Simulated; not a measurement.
# CoSe4SnCu2, PBE +U: a self-consistent calculation at fixed positions

Program: an electronic-structure code (development build), plane waves with its own PAW datasets. The cell is strained, with displaced atoms. It was generated, and needn't be a real material.

## Input

Lengths are in Å, energies in eV and positions fractional. Keys for the starting density, mixing and convergence are left out.

```yaml
crystal:
  lattice:
    - [-0.010959, 5.595479, 0.03296]
    - [5.315529, -0.010959, 0.022332]
    - [2.629993, 2.759359, -5.480353]
  atoms:
    - { symbol: Co, position: [0.018208, 0.95544, 0.992349], spin: 3.0 }
    - { symbol: Se, position: [0.37821, 0.356699, 0.724782] }
    - { symbol: Se, position: [0.620914, 0.109793, 0.235073] }
    - { symbol: Se, position: [0.868555, 0.918358, 0.755488] }
    - { symbol: Se, position: [0.153162, 0.65945, 0.209213] }
    - { symbol: Sn, position: [0.551434, 0.496588, 0.976703] }
    - { symbol: Cu, position: [0.761501, 0.319362, 0.496549], spin: 1.0 }
    - { symbol: Cu, position: [0.245363, 0.75382, 0.5262], spin: 1.0 }
kpoints:
  mp_grid: { grid: [4, 4, 3], shift: [0.0, 0.0, 0.0] }
magnetization:
  spin_polarized: true
scf:
  occupations: { method: fermi_dirac, width: 0.0905 }
hamiltonian:
  pseudopotentials: { kind: paw }
  xc: pbe
  hubbard:
    sites:
      - { species: Co, l: d, u_eff: 1.63 }
      - { species: Cu, l: d, u_eff: 3.14 }
    projectors: all-electron-ortho-atomic
basis:
  ecutwfc: 420
```

## Result

- Free energy: -46274.9002 eV per cell, -5784.3625 eV per atom (its zero depends on the PAW datasets)
- Energy extrapolated to zero smearing: -46274.8762 eV per cell
- Valence electrons: 133
- k-points at the start of the run: 26
- Spin: collinear
- Total spin moment of the cell: about 2.8 μB

Electrons near each atom are the smooth valence density's integral over a sphere (radii in Å: Co 1.39, Se 1.40, Sn 1.40, Cu 1.40). The spheres may overlap, only waves up to 11 Å⁻¹ are summed, and the values aren't ionic charges. The spin moments are the program's own, from other spheres that don't overlap.

| Atom | Electrons | Spin moment, μB |
|---|---|---|
| Co 1 | 17.09 | 1.86 |
| Se 2 | 15.38 | 0.05 |
| Se 3 | 15.30 | 0.05 |
| Se 4 | 15.46 | 0.06 |
| Se 5 | 15.48 | 0.06 |
| Sn 6 | 12.62 | 0.01 |
| Cu 7 | 18.87 | 0.05 |
| Cu 8 | 18.67 | 0.05 |

Long-wave Fourier components of the smooth valence density, as its integral over the cell times exp(-iG·r), in electrons:

| h k l | d, Å | Re | Im |
|---|---|---|---|
| 0 0 1 | 5.508 | -4.72 | 5.17 |
| 1 0 0 | 5.013 | 3.46 | 0.50 |
| 1 0 1 | 4.965 | 6.34 | 2.50 |
| 0 1 0 | 4.803 | 3.22 | 4.28 |
| 0 1 1 | 4.772 | 14.1 | 5.94 |
| 1 -1 0 | 3.861 | -9.76 | -12.7 |
| 1 1 1 | 3.846 | -6.45 | 12.6 |
| 1 1 0 | 3.174 | 53.4 | 36.3 |
| 1 -1 -1 | 3.165 | 44.1 | -44.7 |
| 1 -1 1 | 3.159 | 42.1 | 42.0 |
| 1 1 2 | 3.132 | 54.1 | -50.9 |
| 1 0 -1 | 3.087 | 5.12 | -0.11 |
| 1 0 2 | 3.053 | -2.92 | 1.68 |
| 0 1 -1 | 3.033 | 8.44 | 5.68 |

This state isn't known to be the ground state.
